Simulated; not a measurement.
# Re2Li4O6AgCdSb, PBE: a self-consistent calculation at fixed positions

Program: an electronic-structure code (development build), plane waves with its own PAW datasets. The cell is a stack of two films. It was generated, and needn't be a real material.

## Input

Lengths are in Å, energies in eV and positions fractional. Keys for the starting density, mixing and convergence are left out.

```yaml
crystal:
  lattice:
    - [5.073835, 0.088573, -0.054499]
    - [-2.613624, -4.443797, 0.115946]
    - [-0.101906, -0.191509, 9.366585]
  atoms:
    - { symbol: Re, position: [0.466997, 0.412548, 0.195466] }
    - { symbol: Re, position: [0.136117, 0.744071, 0.461558] }
    - { symbol: Li, position: [0.122607, 0.736562, 0.160371] }
    - { symbol: Li, position: [0.81151, 0.090824, 0.421833] }
    - { symbol: Li, position: [0.467956, 0.41184, 0.46704] }
    - { symbol: Li, position: [0.802481, 0.096995, 0.199205] }
    - { symbol: O, position: [0.108672, 0.371267, 0.07059] }
    - { symbol: O, position: [0.782145, 0.75489, 0.076802] }
    - { symbol: O, position: [0.495171, 0.098065, 0.058445] }
    - { symbol: O, position: [0.15049, 0.080459, 0.337438] }
    - { symbol: O, position: [0.803939, 0.427984, 0.339946] }
    - { symbol: O, position: [0.449812, 0.718967, 0.33713] }
    - { symbol: Ag, position: [0.221765, 0.205993, 0.769407] }
    - { symbol: Cd, position: [0.884989, 0.549595, 0.879961] }
    - { symbol: Sb, position: [0.54841, 0.860753, 0.662002] }
kpoints:
  mp_grid: { grid: [4, 4, 2], shift: [0.5, 0.0, 0.5] }
magnetization:
  spin_polarized: false
scf:
  occupations: { method: gaussian, width: 0.0428 }
  lower_state_search: "off"
hamiltonian:
  pseudopotentials: { kind: paw }
  xc: pbe
basis:
  ecutwfc: 420
```

## Result

- Free energy: -48286.8483 eV per cell, -3219.1232 eV per atom (its zero depends on the PAW datasets)
- Energy extrapolated to zero smearing: -48286.8456 eV per cell
- Valence electrons: 132
- k-points at the start of the run: 16
- Spin: not polarised

Electrons near each atom are the smooth valence density's integral over a sphere (radii in Å: Re 1.40, Li 1.40, O 0.95, Ag 1.40, Cd 1.40, Sb 1.40). The spheres may overlap, only waves up to 11 Å⁻¹ are summed, and the values aren't ionic charges.

| Atom | Electrons |
|---|---|
| Re 1 | 13.67 |
| Re 2 | 13.72 |
| Li 3 | 3.46 |
| Li 4 | 3.76 |
| Li 5 | 3.39 |
| Li 6 | 3.67 |
| O 7 | 5.56 |
| O 8 | 5.61 |
| O 9 | 5.49 |
| O 10 | 5.71 |
| O 11 | 5.72 |
| O 12 | 5.67 |
| Ag 13 | 17.85 |
| Cd 14 | 18.50 |
| Sb 15 | 13.12 |

Long-wave Fourier components of the smooth valence density, as its integral over the cell times exp(-iG·r), in electrons:

| h k l | d, Å | Re | Im |
|---|---|---|---|
| 0 0 1 | 9.359 | 3.82 | -2.55 |
| 0 0 2 | 4.680 | -14.2 | 9.44 |
| 1 -1 0 | 4.459 | 4.66 | -12.9 |
| 0 1 0 | 4.395 | -12.2 | 1.46 |
| 1 0 0 | 4.329 | 1.28 | -8.56 |
| 1 -1 -1 | 4.087 | 7.66 | -9.15 |
| 0 1 1 | 4.041 | -13.3 | -6.49 |
| 1 -1 1 | 3.967 | 5.82 | -10.6 |
| 1 0 1 | 3.932 | 8.98 | 18.6 |
| 1 0 -1 | 3.925 | 4.05 | 3.63 |
| 0 1 -1 | 3.918 | -15.4 | -19.8 |
| 1 -1 -2 | 3.292 | -43.8 | 1.86 |
| 0 1 2 | 3.270 | -2.21 | 3.03 |
| 1 0 2 | 3.181 | 9.52 | 32.6 |

This state isn't known to be the ground state.
